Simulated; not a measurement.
# Si4Os3RuPr2, r2SCAN: a self-consistent calculation at fixed positions

Program: an electronic-structure code (development build), plane waves with its own PAW datasets. The cell is a crystal's, with a point defect. It was generated, and needn't be a real material.

## Input

Lengths are in Å, energies in eV and positions fractional. Keys for the starting density, mixing and convergence are left out.

```yaml
crystal:
  lattice:
    - [-2.128157, 2.148042, 5.036174]
    - [4.271875, 0.013581, 0.000845]
    - [2.155319, 6.449888, -5.027043]
  atoms:
    - { symbol: Si, position: [0.083147, 0.369413, 0.322336] }
    - { symbol: Si, position: [0.581973, 0.398107, 0.821072] }
    - { symbol: Si, position: [0.443314, 0.655714, 0.181233] }
    - { symbol: Si, position: [0.950898, 0.623175, 0.707755] }
    - { symbol: Os, position: [0.126194, 0.204011, 0.636995] }
    - { symbol: Os, position: [0.586511, 0.237212, 0.112561] }
    - { symbol: Os, position: [0.38403, 0.809286, 0.86481] }
    - { symbol: Ru, position: [0.855698, 0.792455, 0.384033] }
    - { symbol: Pr, position: [0.99453, 0.023145, 0.009027] }
    - { symbol: Pr, position: [0.52427, 0.015936, 0.520388] }
kpoints:
  mp_grid: { grid: [4, 5, 3], shift: [0.0, 0.5, 0.0] }
magnetization:
  spin_polarized: false
scf:
  occupations: { method: gaussian, width: 0.0115 }
  lower_state_search: standard
hamiltonian:
  pseudopotentials: { kind: paw }
  xc: r2scan
basis:
  ecutwfc: 500
```

## Result

- Free energy: -56540.3084 eV per cell, -5654.0308 eV per atom (its zero depends on the PAW datasets)
- Energy extrapolated to zero smearing: -56540.3070 eV per cell
- Valence electrons: 106
- k-points at the start of the run: 31
- Spin: not polarised

Electrons near each atom are the smooth valence density's integral over a sphere (radii in Å: Si 1.40, Os 1.40, Ru 1.40, Pr 1.40). The spheres may overlap, only waves up to 11 Å⁻¹ are summed, and the values aren't ionic charges.

| Atom | Electrons |
|---|---|
| Si 1 | 3.50 |
| Si 2 | 3.94 |
| Si 3 | 3.89 |
| Si 4 | 3.90 |
| Os 5 | 14.97 |
| Os 6 | 14.99 |
| Os 7 | 15.05 |
| Ru 8 | 15.20 |
| Pr 9 | 10.35 |
| Pr 10 | 10.35 |

Long-wave Fourier components of the smooth valence density, as its integral over the cell times exp(-iG·r), in electrons:

| h k l | d, Å | Re | Im |
|---|---|---|---|
| 0 0 1 | 7.901 | 0.82 | 3.76 |
| 1 0 0 | 5.296 | -3.48 | 0.93 |
| 1 0 -1 | 5.034 | -33.0 | -3.20 |
| 1 0 1 | 3.957 | 7.60 | -2.53 |
| 0 0 2 | 3.951 | 9.66 | -1.77 |
| 0 1 0 | 3.933 | 21.4 | -1.80 |
| 1 -1 -1 | 3.932 | -0.12 | 1.42 |
| 0 1 1 | 3.768 | -0.67 | -0.11 |
| 1 -1 0 | 3.750 | 3.86 | -1.27 |
| 1 0 -2 | 3.644 | 2.83 | 3.27 |
| 1 -1 -2 | 3.328 | 3.62 | -0.39 |
| 0 1 -1 | 3.317 | -1.56 | -5.36 |
| 0 1 2 | 3.040 | -21.1 | -1.86 |
| 1 -1 1 | 3.021 | -19.9 | -6.16 |

This state isn't known to be the ground state.
